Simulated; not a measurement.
# GeS2, r2SCAN: a self-consistent calculation at fixed positions

Program: an electronic-structure code (development build), plane waves with its own PAW datasets. The cell is a known structure type with other elements put in, then strained and with its atoms displaced. It was generated, and needn't be a real material.

## Input

Lengths are in Å, energies in eV and positions fractional. Keys for the starting density, mixing and convergence are left out.

```yaml
crystal:
  lattice:
    - [3.180778, 0.029348, -0.062168]
    - [-1.564973, 2.808483, 0.044625]
    - [-0.138274, -1.851586, 6.141358]
  atoms:
    - { symbol: Ge, position: [0.976182, 0.0121, 0.005662] }
    - { symbol: S, position: [0.276488, 0.478844, 0.746873] }
    - { symbol: S, position: [0.41047, 0.890713, 0.265404] }
kpoints:
  mp_grid: { grid: [7, 7, 3], shift: [0.0, 0.0, 0.0] }
magnetization:
  spin_polarized: false
scf:
  occupations: { method: fermi_dirac }
  lower_state_search: "off"
hamiltonian:
  pseudopotentials: { kind: paw }
  xc: r2scan
basis:
  ecutwfc: 500
```

## Result

- Free energy: -6113.9213 eV per cell, -2037.9738 eV per atom (its zero depends on the PAW datasets)
- Energy extrapolated to zero smearing: -6113.9046 eV per cell
- Valence electrons: 26
- k-points at the start of the run: 74
- Spin: not polarised

Electrons near each atom are the smooth valence density's integral over a sphere (radii in Å: Ge 1.40, S 1.32). The spheres may overlap, only waves up to 11 Å⁻¹ are summed, and the values aren't ionic charges.

| Atom | Electrons |
|---|---|
| Ge 1 | 13.13 |
| S 2 | 5.31 |
| S 3 | 5.32 |

Long-wave Fourier components of the smooth valence density, as the integral over the cell of the density times exp(-iG·r), in electrons:

| h k l | d, Å | Re | Im |
|---|---|---|---|
| 0 0 1 | 6.147 | 11.9 | -0.43 |
| 0 0 2 | 3.073 | 4.28 | -0.28 |
| 0 1 -1 | 2.786 | 7.34 | 3.56 |
| 1 0 0 | 2.748 | 6.76 | -2.08 |
| 1 -1 0 | 2.734 | 7.33 | 4.38 |
| 0 1 0 | 2.707 | 8.52 | 0.43 |
| 1 0 -1 | 2.694 | 8.05 | 0.33 |
| 1 -1 1 | 2.606 | 7.20 | 4.25 |
| 1 -1 -1 | 2.402 | 9.49 | 0.18 |
| 0 1 -2 | 2.396 | 8.88 | -1.00 |
| 1 0 1 | 2.357 | 8.98 | 1.98 |
| 1 0 -2 | 2.258 | 9.01 | 3.86 |
| 0 1 1 | 2.253 | 8.85 | -3.17 |
| 1 -1 2 | 2.163 | 8.43 | -0.17 |

This state isn't known to be the ground state.
